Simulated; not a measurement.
# Yb2Au2Ge2, PBE +U: a self-consistent calculation at fixed positions

Program: an electronic-structure code (development build), plane waves with its own PAW datasets. The cell is a known structure type with other elements put in, at an estimated volume. It was generated, and needn't be a real material.

## Input

Lengths are in Å, energies in eV and positions fractional. Keys for the starting density, mixing and convergence are left out.

```yaml
crystal:
  lattice:
    - [4.27475687, 0.0, 0.0]
    - [-2.13737793, 3.70205282, 0.0]
    - [0.0, 0.0, 7.67670249]
  atoms:
    - { symbol: Yb, position: [0.0, 0.0, 0.25] }
    - { symbol: Yb, position: [0.0, 0.0, 0.75] }
    - { symbol: Au, position: [0.3333, 0.6667, 0.044] }
    - { symbol: Au, position: [0.6666, 0.3333, 0.544] }
    - { symbol: Ge, position: [0.3333, 0.6667, 0.48] }
    - { symbol: Ge, position: [0.6666, 0.3333, 0.98] }
kpoints:
  mp_grid: { grid: [5, 5, 3], shift: [0.0, 0.0, 0.5] }
magnetization:
  spin_polarized: false
scf:
  occupations: { method: fermi_dirac }
hamiltonian:
  pseudopotentials: { kind: paw }
  xc: pbe
  hubbard:
    projectors: all-electron-ortho-atomic
    sites: [{ species: Yb, l: f, u_eff: 6.19 }]
basis:
  ecutwfc: 420
```

## Result

- Free energy: -62481.3780 eV per cell, -10413.5630 eV per atom (its zero depends on the PAW datasets)
- Energy extrapolated to zero smearing: -62481.3433 eV per cell
- Valence electrons: 114
- k-points at the start of the run: 24
- Spin: not polarised

Electrons near each atom are the smooth valence density's integral over a sphere (radii in Å: Yb 1.40, Au 1.40, Ge 1.40). The spheres may overlap, only waves up to 11 Å⁻¹ are summed, and the values aren't ionic charges.

| Atom | Electrons |
|---|---|
| Yb 1 | 22.19 |
| Yb 2 | 22.19 |
| Au 3 | 18.10 |
| Au 4 | 18.10 |
| Ge 5 | 13.13 |
| Ge 6 | 13.13 |

Eigenvalues of the Hubbard occupation matrices (for one spin):

- Yb 1 4f: 0.99 0.99 0.99 0.99 0.99 0.99 1.00
- Yb 2 4f: 0.99 0.99 0.99 0.99 0.99 0.99 1.00

Long-wave Fourier components of the smooth valence density, as the integral over the cell of the density times exp(-iG·r), in electrons:

| h k l | d, Å | Re | Im |
|---|---|---|---|
| 0 0 2 | 3.838 | 7.54 | -9.25 |
| 0 1 0 | 3.702 | 12.3 | 0.00 |
| 1 0 0 | 3.702 | 12.3 | -0.01 |
| 1 -1 0 | 3.702 | 12.3 | -0.01 |
| 0 1 1 | 3.335 | 8.30 | 3.63 |
| 0 1 -1 | 3.335 | -8.30 | 3.63 |
| 1 0 1 | 3.335 | -8.30 | -3.63 |
| 1 0 -1 | 3.335 | 8.30 | -3.63 |
| 1 -1 1 | 3.335 | 8.30 | 3.63 |
| 1 -1 -1 | 3.335 | -8.30 | 3.63 |
| 0 1 2 | 2.665 | -48.2 | 3.18 |
| 0 1 -2 | 2.665 | -48.2 | -3.18 |
| 1 0 2 | 2.665 | -48.2 | 3.18 |
| 1 0 -2 | 2.665 | -48.2 | -3.19 |

This state isn't known to be the ground state.
